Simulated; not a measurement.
# Ru2O4, PBE +U with spin-orbit coupling: a self-consistent calculation at fixed positions

Program: an electronic-structure code (development build), plane waves with its own PAW datasets. The cell matches entry 1538150 of the Crystallography Open Database, at 0.992 times its volume per atom.

## Input

Lengths are in Å, energies in eV and positions fractional. Keys for the starting density, mixing and convergence are left out.

```yaml
crystal:
  lattice:
    - [4.507696, 0.0, 0.0]
    - [0.0, 4.507696, 0.0]
    - [0.0, 0.0, 3.107518]
  atoms:
    - { symbol: Ru, position: [0.0, 0.0, 0.0], spin: 2, spin_axis: [0.0, 0.0, 1.0] }
    - { symbol: Ru, position: [0.5, 0.5, 0.5], spin: 2, spin_axis: [0.0, 0.0, 1.0] }
    - { symbol: O, position: [0.31, 0.31, 0.0] }
    - { symbol: O, position: [0.19, 0.81, 0.5] }
    - { symbol: O, position: [0.69, 0.69, 0.0] }
    - { symbol: O, position: [0.81, 0.19, 0.5] }
kpoints:
  mp_grid: { grid: [4, 4, 6], shift: [0.0, 0.0, 0.0] }
magnetization:
  noncollinear: true
  spin_orbit: true
scf:
  occupations: { method: fermi_dirac, width: 0.0105 }
hamiltonian:
  pseudopotentials: { kind: paw_fr }
  xc: pbe
  hubbard:
    sites: [{ species: Ru, l: d, u_eff: 3.05 }]
    projectors: all-electron-ortho-atomic
basis:
  ecutwfc: 420
```

## Result

- Free energy: -14021.1296 eV per cell, -2336.8549 eV per atom (its zero depends on the PAW datasets)
- Energy extrapolated to zero smearing: -14021.1296 eV per cell
- Valence electrons: 56
- k-points at the start of the run: 96 (the crystal's symmetry wasn't imposed)
- Spin: spinor wavefunctions
- Total spin moment of the cell: about (0.0, 0.0, 0.0) μB

Electrons near each atom are the smooth valence density's integral over a sphere (radii in Å: Ru 1.40, O 0.95). The spheres may overlap, only waves up to 11 Å⁻¹ are summed, and the values aren't ionic charges. The spin moments are the program's own, under a smooth weight round each atom that overlaps its neighbours', so an atom can show some of a neighbour's spin and they needn't add up to the total.

| Atom | Electrons | Spin moment (x, y, z), μB |
|---|---|---|
| Ru 1 | 15.78 | 0.00, 0.00, 1.07 |
| Ru 2 | 15.78 | 0.00, 0.00, -1.07 |
| O 3 | 5.76 | 0.00, 0.00, -0.04 |
| O 4 | 5.76 | 0.00, 0.00, 0.04 |
| O 5 | 5.76 | 0.00, 0.00, -0.04 |
| O 6 | 5.76 | 0.00, 0.00, 0.04 |

Eigenvalues of the Hubbard occupation matrices (spin and orbital together):

- Ru 1 4d: 0.32 0.38 0.38 0.41 0.43 0.46 0.96 0.96 0.97 0.98
- Ru 2 4d: 0.32 0.38 0.38 0.41 0.43 0.46 0.96 0.96 0.97 0.98

Long-wave Fourier components of the smooth valence density, as its integral over the cell times exp(-iG·r), in electrons:

| h k l | d, Å | Re | Im |
|---|---|---|---|
| 1 1 0 | 3.187 | 22.3 | 0.00 |
| 1 -1 0 | 3.187 | 22.3 | 0.00 |
| 0 1 1 | 2.558 | 10.4 | 0.00 |
| 0 1 -1 | 2.558 | 10.4 | 0.00 |
| 1 0 1 | 2.558 | 10.4 | 0.00 |
| 1 0 -1 | 2.558 | 10.4 | 0.00 |
| 0 2 0 | 2.254 | 3.76 | 0.00 |
| 2 0 0 | 2.254 | 3.76 | 0.00 |
| 1 1 1 | 2.225 | -11.7 | 0.00 |
| 1 1 -1 | 2.225 | -11.7 | 0.00 |
| 1 -1 1 | 2.225 | 11.7 | 0.00 |
| 1 -1 -1 | 2.225 | 11.7 | 0.00 |
| 1 2 0 | 2.016 | 7.92 | 0.00 |
| 1 -2 0 | 2.016 | -7.92 | 0.00 |

This state isn't known to be the ground state.
